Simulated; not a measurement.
# O2Ho2Se, PBE: a self-consistent calculation at fixed positions

Program: an electronic-structure code (development build), plane waves with its own PAW datasets. The cell matches entry 2310836 of the Crystallography Open Database, at 1.005 times its volume per atom.

## Input

Lengths are in Å, energies in eV and positions fractional. Keys for the starting density, mixing and convergence are left out.

```yaml
crystal:
  lattice:
    - [3.81297, 0.0, 0.0]
    - [-1.906485, 3.30213, 0.0]
    - [0.0, 0.0, 6.776609]
  atoms:
    - { symbol: O, position: [0.3333, 0.6667, 0.62] }
    - { symbol: O, position: [0.6667, 0.3333, 0.38] }
    - { symbol: Ho, position: [0.3333, 0.6667, 0.29] }
    - { symbol: Ho, position: [0.6667, 0.3333, 0.71] }
    - { symbol: Se, position: [0.0, 0.0, 0.0] }
kpoints:
  mp_grid: { grid: [5, 5, 3], shift: [0.0, 0.0, 0.5] }
magnetization:
  spin_polarized: false
scf:
  occupations: { method: cold, width: 0.024 }
  lower_state_search: "off"
hamiltonian:
  pseudopotentials: { kind: paw }
  xc: pbe
basis:
  ecutwfc: 420
```

## Result

- Free energy: -29245.7817 eV per cell, -5849.1563 eV per atom (its zero depends on the PAW datasets)
- Energy extrapolated to zero smearing: -29245.7817 eV per cell
- Valence electrons: 70
- k-points at the start of the run: 24
- Spin: not polarised

Electrons near each atom are the smooth valence density's integral over a sphere (radii in Å: O 0.95, Ho 1.40, Se 1.40). The spheres may overlap, only waves up to 11 Å⁻¹ are summed, and the values aren't ionic charges.

| Atom | Electrons |
|---|---|
| O 1 | 5.68 |
| O 2 | 5.68 |
| Ho 3 | 19.07 |
| Ho 4 | 19.07 |
| Se 5 | 15.14 |

Long-wave Fourier components of the smooth valence density, as its integral over the cell times exp(-iG·r), in electrons:

| h k l | d, Å | Re | Im |
|---|---|---|---|
| 0 0 1 | 6.777 | -2.96 | 0.00 |
| 0 0 2 | 3.388 | -13.3 | 0.00 |
| 0 1 0 | 3.302 | -7.67 | 0.00 |
| 1 0 0 | 3.302 | -7.67 | 0.00 |
| 1 -1 0 | 3.302 | -7.69 | 0.00 |
| 0 1 1 | 2.969 | 34.7 | 0.00 |
| 0 1 -1 | 2.969 | 0.28 | 0.00 |
| 1 0 1 | 2.969 | 0.28 | 0.00 |
| 1 0 -1 | 2.969 | 34.7 | 0.00 |
| 1 -1 1 | 2.969 | 34.7 | 0.00 |
| 1 -1 -1 | 2.969 | 0.29 | 0.00 |
| 0 1 2 | 2.365 | 15.7 | 0.00 |
| 0 1 -2 | 2.365 | 21.6 | 0.00 |
| 1 0 2 | 2.365 | 21.6 | 0.00 |

This state isn't known to be the ground state.
